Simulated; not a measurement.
# Co2SrAs2, r2SCAN: a self-consistent calculation at fixed positions

Program: an electronic-structure code (development build), plane waves with its own PAW datasets. The cell is a known structure type with other elements put in, then strained and with its atoms displaced. It was generated, and needn't be a real material.

## Input

Lengths are in Å, energies in eV and positions fractional. Keys for the starting density, mixing and convergence are left out.

```yaml
crystal:
  lattice:
    - [-0.003726, 4.341275, -0.014815]
    - [4.364424, -0.003726, 0.011705]
    - [2.16621, 2.186672, -5.230243]
  atoms:
    - { symbol: Co, position: [0.751373, 0.247064, 0.494289] }
    - { symbol: Co, position: [0.211144, 0.756059, 0.506009] }
    - { symbol: Sr, position: [0.981148, 0.988853, 0.013745] }
    - { symbol: As, position: [0.362143, 0.358458, 0.258042] }
    - { symbol: As, position: [0.589022, 0.602112, 0.748494] }
kpoints:
  mp_grid: { grid: [5, 5, 4], shift: [0.5, 0.0, 0.0] }
magnetization:
  spin_polarized: false
scf:
  occupations: { method: fermi_dirac }
  lower_state_search: "off"
hamiltonian:
  pseudopotentials: { kind: paw }
  xc: r2scan
basis:
  ecutwfc: 500
```

## Result

- Free energy: -23548.8601 eV per cell, -4709.7720 eV per atom (its zero depends on the PAW datasets)
- Energy extrapolated to zero smearing: -23548.7522 eV per cell
- Valence electrons: 74
- k-points at the start of the run: 51
- Spin: not polarised

Electrons near each atom are the smooth valence density's integral over a sphere (radii in Å: Co 1.39, Sr 1.40, As 1.40). The spheres may overlap, only waves up to 11 Å⁻¹ are summed, and the values aren't ionic charges.

| Atom | Electrons |
|---|---|
| Co 1 | 16.48 |
| Co 2 | 16.48 |
| Sr 3 | 8.02 |
| As 4 | 14.16 |
| As 5 | 14.14 |

Long-wave Fourier components of the smooth valence density, as its integral over the cell times exp(-iG·r), in electrons:

| h k l | d, Å | Re | Im |
|---|---|---|---|
| 0 0 1 | 5.229 | -24.0 | -0.59 |
| 0 1 0 | 4.035 | -9.93 | -1.68 |
| 0 1 1 | 4.020 | -11.4 | -1.71 |
| 1 0 1 | 4.019 | -11.1 | -2.08 |
| 1 0 0 | 4.000 | -7.91 | -1.57 |
| 1 -1 0 | 3.080 | 0.03 | -2.41 |
| 1 1 1 | 3.075 | -1.11 | 2.92 |
| 0 1 -1 | 2.731 | 17.5 | 2.57 |
| 1 0 2 | 2.727 | 20.2 | 1.60 |
| 0 1 2 | 2.716 | 20.7 | 0.74 |
| 1 0 -1 | 2.709 | 12.5 | 2.55 |
| 1 -1 1 | 2.664 | 25.7 | 2.82 |
| 1 1 2 | 2.652 | 24.6 | 1.88 |
| 1 1 0 | 2.650 | 28.8 | 3.70 |

This state isn't known to be the ground state.
